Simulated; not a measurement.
# Zn2CaIn2, HSE06 with spin-orbit coupling: a self-consistent calculation at fixed positions

Program: an electronic-structure code (development build), plane waves with its own PAW datasets. The cell is a known structure type with other elements put in, at an estimated volume. It was generated, and needn't be a real material.

## Input

Lengths are in Å, energies in eV and positions fractional. Keys for the starting density, mixing and convergence are left out.

```yaml
crystal:
  lattice:
    - [4.414815, 0.0, 0.0]
    - [-2.207408, 3.823343, 0.0]
    - [0.0, 0.0, 7.419991]
  atoms:
    - { symbol: Zn, position: [0.3333, 0.6667, 0.6307] }
    - { symbol: Zn, position: [0.6667, 0.3333, 0.3693] }
    - { symbol: Ca, position: [0.0, 0.0, 0.0] }
    - { symbol: In, position: [0.3333, 0.6667, 0.2571] }
    - { symbol: In, position: [0.6667, 0.3333, 0.7429] }
kpoints:
  mp_grid: { grid: [3, 3, 1], shift: [0, 0, 0] }
magnetization:
  noncollinear: true
  spin_orbit: true
scf:
  occupations: { method: fermi_dirac }
hamiltonian:
  pseudopotentials: { kind: paw_fr }
  xc: hse06
basis:
  ecutwfc: 420
```

## Result

The hybrid ran on the mesh above. Its free energy and density were then corrected to a 5×5×3 mesh, by adding the change that a PBE run showed between the two meshes.

- Free energy: -19654.0878 eV per cell, -3930.8176 eV per atom (its zero depends on the PAW datasets)
- Valence electrons: 60
- k-points at the start of the run: 4
- Spin: spinor wavefunctions, with every site's spin moment under 0.01 μB

Electrons near each atom are the smooth valence density's integral over a sphere (radii in Å: Zn 1.40, Ca 1.40, In 1.40). The spheres may overlap, only waves up to 11 Å⁻¹ are summed, and the values aren't ionic charges.

| Atom | Electrons |
|---|---|
| Zn 1 | 11.19 |
| Zn 2 | 11.19 |
| Ca 3 | 8.41 |
| In 4 | 11.56 |
| In 5 | 11.56 |

Long-wave Fourier components of the smooth valence density, as its integral over the cell times exp(-iG·r), in electrons:

| h k l | d, Å | Re | Im |
|---|---|---|---|
| 0 0 1 | 7.420 | -7.54 | 0.00 |
| 0 1 0 | 3.823 | -11.9 | 0.00 |
| 1 0 0 | 3.823 | -11.9 | 0.00 |
| 1 -1 0 | 3.823 | -11.9 | 0.00 |
| 0 0 2 | 3.710 | -12.6 | 0.00 |
| 0 1 1 | 3.399 | 15.5 | 0.00 |
| 0 1 -1 | 3.399 | 9.49 | 0.00 |
| 1 0 1 | 3.399 | 9.49 | 0.00 |
| 1 0 -1 | 3.399 | 15.5 | 0.00 |
| 1 -1 1 | 3.399 | 15.5 | 0.00 |
| 1 -1 -1 | 3.399 | 9.50 | 0.00 |
| 0 1 2 | 2.663 | 24.8 | 0.00 |
| 0 1 -2 | 2.663 | -0.24 | 0.00 |
| 1 0 2 | 2.663 | -0.24 | 0.00 |

This state isn't known to be the ground state.
